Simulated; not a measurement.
# H8Ir2Mg4, a composed functional: a self-consistent calculation at fixed positions

Program: an electronic-structure code (development build), plane waves with its own PAW datasets. The cell is a known structure type with other elements put in, at an estimated volume. It was generated, and needn't be a real material.

## Input

Lengths are in Å, energies in eV and positions fractional. Keys for the starting density, mixing and convergence are left out.

```yaml
crystal:
  lattice:
    - [3.480932, 4.179516, 0.0]
    - [3.480932, -4.179516, 0.0]
    - [0.0, 0.0, -4.79371]
  atoms:
    - { symbol: H, position: [0.277, 0.723, 0.515] }
    - { symbol: H, position: [0.723, 0.277, 0.015] }
    - { symbol: H, position: [0.723, 0.277, 0.485] }
    - { symbol: H, position: [0.277, 0.723, 0.985] }
    - { symbol: Ir, position: [0.135, 0.865, 0.75] }
    - { symbol: Ir, position: [0.865, 0.135, 0.25] }
    - { symbol: H, position: [0.8779, 0.6541, 0.75] }
    - { symbol: H, position: [0.1221, 0.3459, 0.25] }
    - { symbol: H, position: [0.6541, 0.8779, 0.25] }
    - { symbol: H, position: [0.3459, 0.1221, 0.75] }
    - { symbol: Mg, position: [0.649, 0.931, 0.75] }
    - { symbol: Mg, position: [0.351, 0.069, 0.25] }
    - { symbol: Mg, position: [0.931, 0.649, 0.25] }
    - { symbol: Mg, position: [0.069, 0.351, 0.75] }
kpoints:
  mp_grid: { grid: [4, 4, 4], shift: [0.0, 0.0, 0.0] }
magnetization:
  spin_polarized: false
scf:
  occupations: { method: fermi_dirac }
  lower_state_search: "off"
hamiltonian:
  pseudopotentials: { kind: paw }
  xc: { exchange: r2scan, correlation: pbesol }
basis:
  ecutwfc: 500
```

## Result

- Free energy: -31770.8800 eV per cell, -2269.3486 eV per atom (its zero depends on the PAW datasets)
- Energy extrapolated to zero smearing: -31770.8234 eV per cell
- Valence electrons: 82
- k-points at the start of the run: 21
- Spin: not polarised

Electrons near each atom are the smooth valence density's integral over a sphere (radii in Å: H 0.66, Ir 1.40, Mg 1.40). The spheres may overlap, only waves up to 11 Å⁻¹ are summed, and the values aren't ionic charges.

| Atom | Electrons |
|---|---|
| H 1 | 0.73 |
| H 2 | 0.73 |
| H 3 | 0.73 |
| H 4 | 0.73 |
| Ir 5 | 16.62 |
| Ir 6 | 16.62 |
| H 7 | 0.76 |
| H 8 | 0.76 |
| H 9 | 0.76 |
| H 10 | 0.76 |
| Mg 11 | 9.05 |
| Mg 12 | 9.05 |
| Mg 13 | 9.05 |
| Mg 14 | 9.05 |

Long-wave Fourier components of the smooth valence density, as its integral over the cell times exp(-iG·r), in electrons:

| h k l | d, Å | Re | Im |
|---|---|---|---|
| 0 1 0 | 5.349 | 24.1 | 0.00 |
| 1 0 0 | 5.349 | 24.1 | 0.00 |
| 1 -1 0 | 4.179 | -12.2 | 0.00 |
| 0 1 1 | 3.570 | -12.0 | 0.00 |
| 0 1 -1 | 3.570 | 12.0 | 0.00 |
| 1 0 1 | 3.570 | 12.0 | 0.00 |
| 1 0 -1 | 3.570 | -12.0 | 0.00 |
| 1 1 0 | 3.481 | -3.26 | 0.00 |
| 1 -1 1 | 3.150 | -4.79 | 0.00 |
| 1 -1 -1 | 3.150 | 4.79 | 0.00 |
| 0 2 0 | 2.675 | -0.24 | 0.00 |
| 2 0 0 | 2.675 | -0.24 | 0.00 |
| 1 -2 0 | 2.587 | -18.7 | 0.00 |
| 2 -1 0 | 2.587 | -18.7 | 0.00 |

This state isn't known to be the ground state.
